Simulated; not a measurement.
# Ba8S16, PBE: a self-consistent calculation at fixed positions

Program: an electronic-structure code (development build), plane waves with its own PAW datasets. The cell is strained, with displaced atoms. It was generated, and needn't be a real material.

## Input

Lengths are in Å, energies in eV and positions fractional. Keys for the starting density, mixing and convergence are left out.

```yaml
crystal:
  lattice:
    - [0.423494, 2.38269, 7.985458]
    - [9.342227, -4.77086, 0.054986]
    - [0.03167, 9.603903, -0.023395]
  atoms:
    - { symbol: Ba, position: [0.241014, 0.364623, 0.943137] }
    - { symbol: Ba, position: [0.251498, 0.886168, 0.954896] }
    - { symbol: Ba, position: [0.254164, 0.371495, 0.439001] }
    - { symbol: Ba, position: [0.253289, 0.890061, 0.433854] }
    - { symbol: Ba, position: [0.761033, 0.141733, 0.55355] }
    - { symbol: Ba, position: [0.733756, 0.631774, 0.573176] }
    - { symbol: Ba, position: [0.748851, 0.12757, 0.051201] }
    - { symbol: Ba, position: [0.737077, 0.609465, 0.049582] }
    - { symbol: S, position: [0.017288, 0.153584, 0.247749] }
    - { symbol: S, position: [0.030687, 0.646634, 0.251521] }
    - { symbol: S, position: [0.019224, 0.165409, 0.755861] }
    - { symbol: S, position: [0.017497, 0.64179, 0.743148] }
    - { symbol: S, position: [0.475255, 0.083974, 0.849092] }
    - { symbol: S, position: [0.477647, 0.606669, 0.848221] }
    - { symbol: S, position: [0.489978, 0.095139, 0.35271] }
    - { symbol: S, position: [0.479486, 0.610583, 0.355934] }
    - { symbol: S, position: [0.96083, 0.339881, 0.25932] }
    - { symbol: S, position: [0.977276, 0.851172, 0.240013] }
    - { symbol: S, position: [0.977578, 0.3552, 0.736968] }
    - { symbol: S, position: [0.991829, 0.849936, 0.754837] }
    - { symbol: S, position: [0.523453, 0.399312, 0.626378] }
    - { symbol: S, position: [0.507897, 0.898369, 0.648213] }
    - { symbol: S, position: [0.512712, 0.402296, 0.157614] }
    - { symbol: S, position: [0.52745, 0.896813, 0.140415] }
kpoints:
  mp_grid: { grid: [3, 2, 3], shift: [0.0, 0.5, 0.0] }
magnetization:
  spin_polarized: false
scf:
  occupations: { method: methfessel_paxton, width: 0.1598 }
  lower_state_search: "off"
hamiltonian:
  pseudopotentials: { kind: paw }
  xc: pbe
basis:
  ecutwfc: 420
```

## Result

- Free energy: -62063.1898 eV per cell, -2585.9662 eV per atom (its zero depends on the PAW datasets)
- Energy extrapolated to zero smearing: -62063.1898 eV per cell
- Valence electrons: 176
- k-points at the start of the run: 9
- Spin: not polarised

Electrons near each atom are the smooth valence density's integral over a sphere (radii in Å: Ba 1.40, S 1.32). The spheres may overlap, only waves up to 11 Å⁻¹ are summed, and the values aren't ionic charges.

| Atom | Electrons |
|---|---|
| Ba 1 | 7.34 |
| Ba 2 | 7.38 |
| Ba 3 | 7.36 |
| Ba 4 | 7.36 |
| Ba 5 | 7.36 |
| Ba 6 | 7.37 |
| Ba 7 | 7.36 |
| Ba 8 | 7.35 |
| S 9 | 5.55 |
| S 10 | 5.23 |
| S 11 | 5.39 |
| S 12 | 5.33 |
| S 13 | 5.54 |
| S 14 | 5.31 |
| S 15 | 5.40 |
| S 16 | 5.37 |
| S 17 | 5.52 |
| S 18 | 5.25 |
| S 19 | 5.39 |
| S 20 | 5.33 |
| S 21 | 5.32 |
| S 22 | 5.52 |
| S 23 | 5.40 |
| S 24 | 5.39 |

Long-wave Fourier components of the smooth valence density, as its integral over the cell times exp(-iG·r), in electrons:

| h k l | d, Å | Re | Im |
|---|---|---|---|
| 0 1 0 | 9.343 | 0.38 | -1.95 |
| 0 1 -1 | 8.293 | 2.85 | 2.74 |
| 0 0 1 | 8.229 | -0.26 | -0.28 |
| 1 0 0 | 7.989 | -1.09 | -0.02 |
| 1 0 1 | 6.747 | 0.03 | 0.59 |
| 1 -1 1 | 6.557 | 0.20 | -0.53 |
| 1 1 0 | 6.249 | 0.82 | -5.56 |
| 1 -1 0 | 5.909 | -1.11 | 0.90 |
| 1 1 -1 | 5.188 | -2.96 | 2.55 |
| 0 2 -1 | 5.183 | 0.58 | 0.20 |
| 0 1 1 | 5.136 | 0.80 | 0.09 |
| 1 0 -1 | 5.070 | 1.50 | -0.85 |
| 1 1 1 | 4.790 | 0.96 | -2.95 |
| 0 2 0 | 4.671 | -0.47 | 0.43 |

This state isn't known to be the ground state.
